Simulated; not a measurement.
# EuF2, r2SCAN with spin-orbit coupling: a self-consistent calculation at fixed positions

Program: an electronic-structure code (development build), plane waves with its own PAW datasets. The cell is a known structure type with other elements put in, at an estimated volume. It was generated, and needn't be a real material.

## Input

Lengths are in Å, energies in eV and positions fractional. Keys for the starting density, mixing and convergence are left out.

```yaml
crystal:
  lattice:
    - [0.0, 2.872157, 2.872157]
    - [2.872157, 0.0, 2.872157]
    - [2.872157, 2.872157, 0.0]
  atoms:
    - { symbol: Eu, position: [0.0, 0.0, 0.0], spin: 7, spin_axis: [0.70711, 0.70711, 0.0] }
    - { symbol: F, position: [0.25, 0.25, 0.25] }
    - { symbol: F, position: [0.75, 0.75, 0.75] }
kpoints:
  mp_grid: { grid: [5, 5, 5], shift: [0.0, 0.0, 0.0] }
magnetization:
  noncollinear: true
  spin_orbit: true
scf:
  occupations: { method: fermi_dirac }
hamiltonian:
  pseudopotentials: { kind: paw_fr }
  xc: r2scan
basis:
  ecutwfc: 500
```

## Result

- Free energy: -10387.9345 eV per cell, -3462.6448 eV per atom (its zero depends on the PAW datasets)
- Energy extrapolated to zero smearing: -10387.9293 eV per cell
- Valence electrons: 31
- k-points at the start of the run: 27
- Spin: spinor wavefunctions
- Total spin moment of the cell: about (4.9, 4.9, 0.0) μB

Electrons near each atom are the smooth valence density's integral over a sphere (radii in Å: Eu 1.40, F 0.96). The spheres may overlap, only waves up to 11 Å⁻¹ are summed, and the values aren't ionic charges. The spin moments are the program's own, under a smooth weight round each atom that overlaps its neighbours', so an atom can show some of a neighbour's spin and they needn't add up to the total.

| Atom | Electrons | Spin moment (x, y, z), μB |
|---|---|---|
| Eu 1 | 14.86 | 4.62, 4.62, 0.00 |
| F 2 | 6.76 | 0.06, 0.06, 0.00 |
| F 3 | 6.76 | 0.06, 0.06, 0.00 |

Long-wave Fourier components of the smooth valence density, as its integral over the cell times exp(-iG·r), in electrons:

| h k l | d, Å | Re | Im |
|---|---|---|---|
| 0 0 1 | 3.317 | 10.7 | 0.00 |
| 0 1 0 | 3.317 | 10.7 | 0.00 |
| 1 0 0 | 3.317 | 10.7 | 0.00 |
| 1 1 1 | 3.317 | 10.7 | 0.00 |
| 0 1 1 | 2.872 | -1.36 | 0.00 |
| 1 0 1 | 2.872 | -1.36 | 0.00 |
| 1 1 0 | 2.872 | -1.36 | 0.00 |
| 0 1 -1 | 2.031 | 14.4 | 0.00 |
| 1 0 -1 | 2.031 | 14.4 | 0.00 |
| 1 1 2 | 2.031 | 14.4 | 0.00 |
| 1 2 1 | 2.031 | 14.4 | 0.00 |
| 1 -1 0 | 2.031 | 14.4 | 0.00 |
| 2 1 1 | 2.031 | 14.4 | 0.00 |
| 1 1 -1 | 1.732 | 4.69 | 0.00 |

This state isn't known to be the ground state.
